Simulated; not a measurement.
# H3LiHf, a composed functional: a self-consistent calculation at fixed positions

Program: an electronic-structure code (development build), plane waves with its own PAW datasets. The cell is a known structure type with other elements put in, then strained and with its atoms displaced. It was generated, and needn't be a real material.

## Input

Lengths are in Å, energies in eV and positions fractional. Keys for the starting density, mixing and convergence are left out.

```yaml
crystal:
  lattice:
    - [3.500933, 0.023159, 0.011279]
    - [0.023159, 3.600393, -0.052993]
    - [0.011279, -0.052993, 3.513068]
  atoms:
    - { symbol: H, position: [0.449862, 0.978514, 0.034084] }
    - { symbol: H, position: [0.964143, 0.503683, 0.004016] }
    - { symbol: H, position: [0.013279, 0.983595, 0.471654] }
    - { symbol: Li, position: [0.033547, 0.989545, 0.964985] }
    - { symbol: Hf, position: [0.507293, 0.437233, 0.480132] }
kpoints:
  mp_grid: { grid: [5, 5, 5], shift: [0.5, 0.5, 0.5] }
magnetization:
  spin_polarized: false
scf:
  occupations: { method: fermi_dirac }
  lower_state_search: "off"
hamiltonian:
  pseudopotentials: { kind: paw }
  xc: { exchange: pbe, correlation: pbe }
basis:
  ecutwfc: 420
```

## Result

- Free energy: -15973.4516 eV per cell, -3194.6903 eV per atom (its zero depends on the PAW datasets)
- Energy extrapolated to zero smearing: -15973.4236 eV per cell
- Valence electrons: 32
- k-points at the start of the run: 63
- Spin: not polarised

Electrons near each atom are the smooth valence density's integral over a sphere (radii in Å: H 0.66, Li 1.40, Hf 1.40). The spheres may overlap, only waves up to 11 Å⁻¹ are summed, and the values aren't ionic charges.

| Atom | Electrons |
|---|---|
| H 1 | 0.65 |
| H 2 | 0.63 |
| H 3 | 0.63 |
| Li 4 | 3.62 |
| Hf 5 | 23.76 |

Long-wave Fourier components of the smooth valence density, as its integral over the cell times exp(-iG·r), in electrons:

| h k l | d, Å | Re | Im |
|---|---|---|---|
| 0 1 0 | 3.599 | -14.9 | -7.10 |
| 0 0 1 | 3.512 | -16.1 | -2.25 |
| 1 0 0 | 3.501 | -16.2 | 0.30 |
| 0 1 -1 | 2.552 | 15.9 | 4.08 |
| 1 1 0 | 2.526 | 15.5 | 4.57 |
| 1 -1 0 | 2.493 | 14.7 | -7.29 |
| 1 0 1 | 2.488 | 16.1 | 1.21 |
| 0 1 1 | 2.477 | 14.1 | 7.75 |
| 1 0 -1 | 2.471 | 15.7 | -3.28 |
| 1 1 -1 | 2.067 | -12.1 | -3.66 |
| 1 -1 1 | 2.058 | -11.7 | 3.68 |
| 1 1 1 | 2.035 | -10.8 | -5.77 |
| 1 -1 -1 | 2.009 | -10.2 | 5.61 |
| 0 2 0 | 1.800 | 10.0 | 7.92 |

This state isn't known to be the ground state.
